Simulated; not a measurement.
# In2CaZn2, PBEsol: a self-consistent calculation at fixed positions

Program: an electronic-structure code (development build), plane waves with its own PAW datasets. The cell is a known structure type with other elements put in, at an estimated volume. It was generated, and needn't be a real material.

## Input

Lengths are in Å, energies in eV and positions fractional. Keys for the starting density, mixing and convergence are left out.

```yaml
crystal:
  lattice:
    - [4.282206, 0.0, 0.0]
    - [-2.141103, 3.708501, 0.0]
    - [0.0, 0.0, 7.212461]
  atoms:
    - { symbol: In, position: [0.3333, 0.6667, 0.2583] }
    - { symbol: In, position: [0.6667, 0.3333, 0.7417] }
    - { symbol: Ca, position: [0.0, 0.0, 0.0] }
    - { symbol: Zn, position: [0.3333, 0.6667, 0.6303] }
    - { symbol: Zn, position: [0.6667, 0.3333, 0.3697] }
kpoints:
  mp_grid: { grid: [5, 5, 3], shift: [0.0, 0.0, 0.0] }
magnetization:
  spin_polarized: false
scf:
  occupations: { method: gaussian, width: 0.1268 }
  lower_state_search: "off"
hamiltonian:
  pseudopotentials: { kind: paw }
  xc: pbesol
basis:
  ecutwfc: 420
```

## Result

- Free energy: -19406.2235 eV per cell, -3881.2447 eV per atom (its zero depends on the PAW datasets)
- Energy extrapolated to zero smearing: -19406.2138 eV per cell
- Valence electrons: 60
- k-points at the start of the run: 24
- Spin: not polarised

Electrons near each atom are the smooth valence density's integral over a sphere (radii in Å: In 1.40, Ca 1.40, Zn 1.40). The spheres may overlap, only waves up to 11 Å⁻¹ are summed, and the values aren't ionic charges.

| Atom | Electrons |
|---|---|
| In 1 | 11.68 |
| In 2 | 11.68 |
| Ca 3 | 8.50 |
| Zn 4 | 11.33 |
| Zn 5 | 11.33 |

Long-wave Fourier components of the smooth valence density, as its integral over the cell times exp(-iG·r), in electrons:

| h k l | d, Å | Re | Im |
|---|---|---|---|
| 0 0 1 | 7.213 | -7.71 | 0.00 |
| 0 1 0 | 3.708 | -11.7 | 0.00 |
| 1 0 0 | 3.708 | -11.7 | 0.00 |
| 1 -1 0 | 3.708 | -11.7 | 0.00 |
| 0 0 2 | 3.606 | -12.2 | 0.00 |
| 0 1 1 | 3.298 | 15.3 | 0.00 |
| 0 1 -1 | 3.298 | 9.49 | 0.00 |
| 1 0 1 | 3.298 | 9.49 | 0.00 |
| 1 0 -1 | 3.298 | 15.3 | 0.00 |
| 1 -1 1 | 3.298 | 15.3 | 0.00 |
| 1 -1 -1 | 3.298 | 9.50 | 0.00 |
| 0 1 2 | 2.585 | 24.0 | 0.00 |
| 0 1 -2 | 2.585 | -0.20 | 0.00 |
| 1 0 2 | 2.585 | -0.20 | 0.00 |

This state isn't known to be the ground state.
